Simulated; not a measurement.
# Au4Bi6K, a composed functional: a self-consistent calculation at fixed positions

Program: an electronic-structure code (development build), plane waves with its own PAW datasets. The cell is a known structure type with other elements put in, then strained and with its atoms displaced. It was generated, and needn't be a real material.

## Input

Lengths are in Å, energies in eV and positions fractional. Keys for the starting density, mixing and convergence are left out.

```yaml
crystal:
  lattice:
    - [8.523649, -0.004907, -0.004404]
    - [-4.266074, 7.398444, -0.024977]
    - [-0.002427, -0.017296, 4.693918]
  atoms:
    - { symbol: Au, position: [0.324887, 0.667518, 0.010631] }
    - { symbol: Au, position: [0.783711, 0.191272, 0.510764] }
    - { symbol: Au, position: [0.409751, 0.201336, 0.507771] }
    - { symbol: Au, position: [0.79494, 0.59073, 0.512103] }
    - { symbol: Bi, position: [0.210477, 0.801829, 0.478401] }
    - { symbol: Bi, position: [0.608499, 0.789847, 0.511819] }
    - { symbol: Bi, position: [0.195538, 0.386208, 0.499889] }
    - { symbol: Bi, position: [0.554367, 0.480106, 0.008358] }
    - { symbol: Bi, position: [0.930028, 0.455442, 0.023323] }
    - { symbol: Bi, position: [0.52402, 0.060014, 0.995794] }
    - { symbol: K, position: [0.991834, 0.996102, 0.994321] }
kpoints:
  mp_grid: { grid: [3, 3, 4], shift: [0.0, 0.5, 0.5] }
magnetization:
  spin_polarized: false
scf:
  occupations: { method: fermi_dirac }
  lower_state_search: "off"
hamiltonian:
  pseudopotentials: { kind: paw }
  xc: { exchange: { rpbe: 0.44, b88: 0.56 }, correlation: lyp }
basis:
  ecutwfc: 420
```

## Result

- Free energy: -128674.7471 eV per cell, -11697.7043 eV per atom (its zero depends on the PAW datasets)
- Energy extrapolated to zero smearing: -128674.6555 eV per cell
- Valence electrons: 175
- k-points at the start of the run: 18
- Spin: not polarised

Electrons near each atom are the smooth valence density's integral over a sphere (radii in Å: Au 1.40, Bi 1.40, K 1.40). The spheres may overlap, only waves up to 11 Å⁻¹ are summed, and the values aren't ionic charges.

| Atom | Electrons |
|---|---|
| Au 1 | 17.90 |
| Au 2 | 17.83 |
| Au 3 | 17.83 |
| Au 4 | 17.87 |
| Bi 5 | 12.84 |
| Bi 6 | 12.85 |
| Bi 7 | 12.82 |
| Bi 8 | 12.84 |
| Bi 9 | 12.84 |
| Bi 10 | 12.85 |
| K 11 | 7.84 |

Long-wave Fourier components of the smooth valence density, as its integral over the cell times exp(-iG·r), in electrons:

| h k l | d, Å | Re | Im |
|---|---|---|---|
| 0 1 0 | 7.396 | -19.9 | -1.67 |
| 1 -1 0 | 7.389 | -21.7 | -3.09 |
| 1 0 0 | 7.381 | -22.4 | 4.41 |
| 0 0 1 | 4.694 | -24.2 | -0.42 |
| 1 -2 0 | 4.270 | -1.57 | -0.24 |
| 1 1 0 | 4.266 | -0.69 | -2.54 |
| 2 -1 0 | 4.262 | 2.22 | 6.51 |
| 0 1 -1 | 3.976 | -8.66 | 9.14 |
| 1 0 -1 | 3.969 | -0.23 | -8.91 |
| 1 -1 1 | 3.967 | -7.54 | 12.8 |
| 1 -1 -1 | 3.957 | -7.83 | 7.60 |
| 1 0 1 | 3.953 | -7.23 | -11.8 |
| 0 1 1 | 3.950 | -4.67 | 13.7 |
| 0 2 0 | 3.698 | -7.10 | -20.4 |

This state isn't known to be the ground state.
